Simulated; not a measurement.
# BiCsS2, HSE06: a self-consistent calculation at fixed positions

Program: an electronic-structure code (development build), plane waves with its own PAW datasets. The cell is a known structure type with other elements put in, at an estimated volume. It was generated, and needn't be a real material.

## Input

Lengths are in Å, energies in eV and positions fractional. Keys for the starting density, mixing and convergence are left out.

```yaml
crystal:
  lattice:
    - [2.113112, 3.660012, 0.0]
    - [-2.113112, 3.660012, 0.0]
    - [0.0, -2.440008, 7.537221]
  atoms:
    - { symbol: Bi, position: [0.0, 0.0, 0.0] }
    - { symbol: Cs, position: [0.5, 0.5, 0.5] }
    - { symbol: S, position: [0.73773, 0.73773, 0.21319] }
    - { symbol: S, position: [0.26227, 0.26227, 0.78681] }
kpoints:
  mp_grid: { grid: [3, 3, 2], shift: [0, 0, 0] }
magnetization:
  spin_polarized: false
scf:
  occupations: { method: fermi_dirac }
hamiltonian:
  pseudopotentials: { kind: paw }
  xc: hse06
basis:
  ecutwfc: 420
```

## Result

The hybrid ran on the mesh above. Its free energy and density were then corrected to a 5×5×3 mesh, by adding the change that a PBE run showed between the two meshes.

- Free energy: -19883.9241 eV per cell, -4970.9810 eV per atom (its zero depends on the PAW datasets)
- Valence electrons: 36
- k-points at the start of the run: 8
- Spin: not polarised

Electrons near each atom are the smooth valence density's integral over a sphere (radii in Å: Bi 1.40, Cs 1.40, S 1.32). The spheres may overlap, only waves up to 11 Å⁻¹ are summed, and the values aren't ionic charges.

| Atom | Electrons |
|---|---|
| Bi 1 | 12.50 |
| Cs 2 | 6.74 |
| S 3 | 5.27 |
| S 4 | 5.27 |

Long-wave Fourier components of the smooth valence density, as the integral over the cell of the density times exp(-iG·r), in electrons:

| h k l | d, Å | Re | Im |
|---|---|---|---|
| 0 0 1 | 7.537 | 8.30 | 0.00 |
| 0 0 2 | 3.769 | 7.32 | 0.00 |
| 1 0 0 | 3.613 | 4.56 | 0.00 |
| 0 1 0 | 3.613 | 4.56 | 0.00 |
| 1 1 -1 | 3.613 | 4.56 | 0.00 |
| 1 0 -1 | 3.482 | 6.27 | 0.00 |
| 0 1 -1 | 3.482 | 6.27 | 0.00 |
| 1 1 0 | 3.482 | 6.28 | 0.00 |
| 0 1 1 | 3.072 | 16.5 | 0.00 |
| 1 0 1 | 3.072 | 16.5 | 0.00 |
| 1 1 -2 | 3.072 | 16.5 | 0.00 |
| 0 1 -2 | 2.845 | 2.95 | 0.00 |
| 1 0 -2 | 2.845 | 2.95 | 0.00 |
| 1 1 1 | 2.845 | 2.95 | 0.00 |

This state isn't known to be the ground state.
